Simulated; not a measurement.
# FO, a composed functional: a self-consistent calculation at fixed positions

Program: an electronic-structure code (development build), plane waves with its own PAW datasets. The system is an isolated atom, molecule or cluster in a periodic box.

## Input

Lengths are in Å, energies in eV and positions fractional. Keys for the starting density, mixing and convergence are left out.

```yaml
crystal:
  lattice:
    - [11.079293, 0.0, 0.0]
    - [0.0, 8.738579, 0.0]
    - [0.0, 0.0, 10.563622]
  atoms:
    - { symbol: F, position: [0.751145, 0.466263, 0.344422] }
    - { symbol: O, position: [0.737691, 0.434369, 0.214626] }
kpoints:
  mp_grid: { grid: [1, 1, 1], shift: [0.0, 0.0, 0.0] }
magnetization:
  spin_polarized: false
scf:
  occupations: { method: fermi_dirac, width: 0.0525 }
  lower_state_search: "off"
hamiltonian:
  pseudopotentials: { kind: paw }
  xc: { exchange: r2scan, correlation: pbe }
basis:
  ecutwfc: 500
```

## Result

- Free energy: -1370.7223 eV per cell, -685.3612 eV per atom (its zero depends on the PAW datasets)
- Energy extrapolated to zero smearing: -1370.6633 eV per cell
- Valence electrons: 13
- k-points at the start of the run: 1
- Spin: not polarised

Electrons near each atom are the smooth valence density's integral over a sphere (radii in Å: F 0.96, O 0.95). The spheres may overlap, only waves up to 11 Å⁻¹ are summed, and the values aren't ionic charges.

| Atom | Electrons |
|---|---|
| F 1 | 6.66 |
| O 2 | 5.40 |

Long-wave Fourier components of the smooth valence density, as its integral over the cell times exp(-iG·r), in electrons:

| h k l | d, Å | Re | Im |
|---|---|---|---|
| 1 0 0 | 11.079 | -0.40 | 12.7 |
| 0 0 1 | 10.564 | -2.52 | -11.4 |
| 0 1 0 | 8.739 | -11.9 | -3.72 |
| 1 0 1 | 7.645 | 10.9 | -2.09 |
| 1 0 -1 | 7.645 | -11.2 | -2.87 |
| 1 1 0 | 6.861 | 3.97 | -11.4 |
| 1 -1 0 | 6.861 | -3.27 | -11.7 |
| 0 1 1 | 6.733 | -0.87 | 10.6 |
| 0 1 -1 | 6.733 | 5.80 | -10.0 |
| 1 1 1 | 5.754 | -10.1 | -1.11 |
| 1 1 -1 | 5.754 | 9.72 | 6.04 |
| 1 -1 1 | 5.754 | -9.82 | 5.28 |
| 1 -1 -1 | 5.754 | 10.6 | -0.52 |
| 2 0 0 | 5.540 | -11.7 | -0.73 |

This state isn't known to be the ground state.
